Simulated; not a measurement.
# Er2B4Co6, PBE: a self-consistent calculation at fixed positions

Program: an electronic-structure code (development build), plane waves with its own PAW datasets. The cell matches entry 1511011 of the Crystallography Open Database, at 1.031 times its volume per atom.

## Input

Lengths are in Å, energies in eV and positions fractional. Keys for the starting density, mixing and convergence are left out.

```yaml
crystal:
  lattice:
    - [2.52853632, 4.37955016, 0.0]
    - [7.58560895, -4.37955016, 0.0]
    - [0.0, 0.0, 3.05485171]
  atoms:
    - { symbol: Er, position: [0.0, 0.0, 0.0] }
    - { symbol: Er, position: [0.5, 0.5, 0.0] }
    - { symbol: B, position: [0.0, 0.3333, 0.0] }
    - { symbol: B, position: [0.5, 0.8333, 0.0] }
    - { symbol: B, position: [0.49995, 0.16665, 0.0] }
    - { symbol: B, position: [0.99995, 0.66665, 0.0] }
    - { symbol: Co, position: [0.25, 0.25, 0.5] }
    - { symbol: Co, position: [0.75, 0.75, 0.5] }
    - { symbol: Co, position: [0.0, 0.5, 0.5] }
    - { symbol: Co, position: [0.5, 0.0, 0.5] }
    - { symbol: Co, position: [0.25, 0.75, 0.5] }
    - { symbol: Co, position: [0.75, 0.25, 0.5] }
kpoints:
  mp_grid: { grid: [4, 2, 6], shift: [0.5, 0.5, 0.5] }
magnetization:
  spin_polarized: true
scf:
  occupations: { method: gaussian, width: 0.0109 }
hamiltonian:
  pseudopotentials: { kind: paw }
  xc: pbe
basis:
  ecutwfc: 420
```

## Result

- Free energy: -55560.2022 eV per cell, -4630.0168 eV per atom (its zero depends on the PAW datasets)
- Energy extrapolated to zero smearing: -55560.2021 eV per cell
- Valence electrons: 158
- k-points at the start of the run: 24 (the crystal's symmetry wasn't imposed)
- Spin: collinear
- Total spin moment of the cell: about 7.0 μB

Electrons near each atom are the smooth valence density's integral over a sphere (radii in Å: Er 1.40, B 1.15, Co 1.39). The spheres may overlap, only waves up to 11 Å⁻¹ are summed, and the values aren't ionic charges. The spin moments are the program's own, from other spheres that don't overlap.

| Atom | Electrons | Spin moment, μB |
|---|---|---|
| Er 1 | 19.97 | 2.72 |
| Er 2 | 19.97 | 2.73 |
| B 3 | 2.92 | -0.01 |
| B 4 | 2.92 | -0.01 |
| B 5 | 2.92 | -0.01 |
| B 6 | 2.92 | -0.01 |
| Co 7 | 17.24 | 0.29 |
| Co 8 | 17.24 | 0.29 |
| Co 9 | 17.24 | 0.06 |
| Co 10 | 17.24 | 0.36 |
| Co 11 | 17.24 | 0.29 |
| Co 12 | 17.24 | 0.29 |

Long-wave Fourier components of the smooth valence density, as its integral over the cell times exp(-iG·r), in electrons:

| h k l | d, Å | Re | Im |
|---|---|---|---|
| 1 1 0 | 4.380 | 1.79 | 0.00 |
| 0 2 0 | 4.380 | 1.79 | 0.00 |
| 1 -1 0 | 4.380 | 1.79 | 0.00 |
| 0 0 1 | 3.055 | -41.5 | 0.00 |
| 1 3 0 | 2.529 | 6.34 | 0.00 |
| 2 0 0 | 2.529 | 6.35 | 0.00 |
| 1 -3 0 | 2.529 | 6.34 | 0.00 |
| 1 1 1 | 2.506 | 46.0 | 0.00 |
| 1 1 -1 | 2.506 | 46.0 | 0.00 |
| 0 2 1 | 2.506 | 46.0 | 0.00 |
| 0 2 -1 | 2.506 | 46.0 | 0.00 |
| 1 -1 1 | 2.506 | 46.0 | 0.00 |
| 1 -1 -1 | 2.506 | 46.0 | 0.00 |
| 2 2 0 | 2.190 | 82.5 | 0.00 |

This state isn't known to be the ground state. An open f shell has many self-consistent states, and a run often ends in a higher one.
